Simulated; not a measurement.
# LuAg, revPBE: a self-consistent calculation at fixed positions

Program: an electronic-structure code (development build), plane waves with its own PAW datasets. The cell is a known structure type with other elements put in, then strained and with its atoms displaced. It was generated, and needn't be a real material.

## Input

Lengths are in Å, energies in eV and positions fractional. Keys for the starting density, mixing and convergence are left out.

```yaml
crystal:
  lattice:
    - [3.809954, 0.012077, -0.000413]
    - [0.012077, 3.463793, 0.001382]
    - [-0.000413, 0.001382, 3.761301]
  atoms:
    - { symbol: Lu, position: [0.03707, 0.919935, 0.129393] }
    - { symbol: Ag, position: [0.464928, 0.47387, 0.519855] }
kpoints:
  mp_grid: { grid: [5, 5, 5], shift: [0.5, 0.5, 0.0] }
magnetization:
  spin_polarized: false
scf:
  occupations: { method: methfessel_paxton, width: 0.0345 }
  lower_state_search: "off"
hamiltonian:
  pseudopotentials: { kind: paw }
  xc: revpbe
basis:
  ecutwfc: 420
```

## Result

- Free energy: -22337.6375 eV per cell, -11168.8187 eV per atom (its zero depends on the PAW datasets)
- Energy extrapolated to zero smearing: -22337.6374 eV per cell
- Valence electrons: 44
- k-points at the start of the run: 63
- Spin: not polarised

Electrons near each atom are the smooth valence density's integral over a sphere (radii in Å: Lu 1.40, Ag 1.40). The spheres may overlap, only waves up to 11 Å⁻¹ are summed, and the values aren't ionic charges.

| Atom | Electrons |
|---|---|
| Lu 1 | 22.77 |
| Ag 2 | 18.13 |

Long-wave Fourier components of the smooth valence density, as its integral over the cell times exp(-iG·r), in electrons:

| h k l | d, Å | Re | Im |
|---|---|---|---|
| 1 0 0 | 3.810 | 4.50 | -7.68 |
| 0 0 1 | 3.761 | -1.23 | -12.2 |
| 0 1 0 | 3.464 | 2.45 | 6.65 |
| 1 0 -1 | 2.677 | 24.1 | 12.6 |
| 1 0 1 | 2.676 | 19.4 | -12.7 |
| 1 1 0 | 2.571 | 25.2 | 8.30 |
| 1 -1 0 | 2.554 | 22.4 | -9.73 |
| 0 1 1 | 2.549 | 25.7 | -4.27 |
| 0 1 -1 | 2.547 | 14.4 | 18.0 |
| 1 1 1 | 2.123 | 2.84 | -9.21 |
| 1 1 -1 | 2.122 | -1.53 | 7.48 |
| 1 -1 -1 | 2.114 | 4.56 | -0.58 |
| 1 -1 1 | 2.112 | -8.53 | -12.8 |
| 2 0 0 | 1.905 | 17.7 | -2.03 |

This state isn't known to be the ground state.
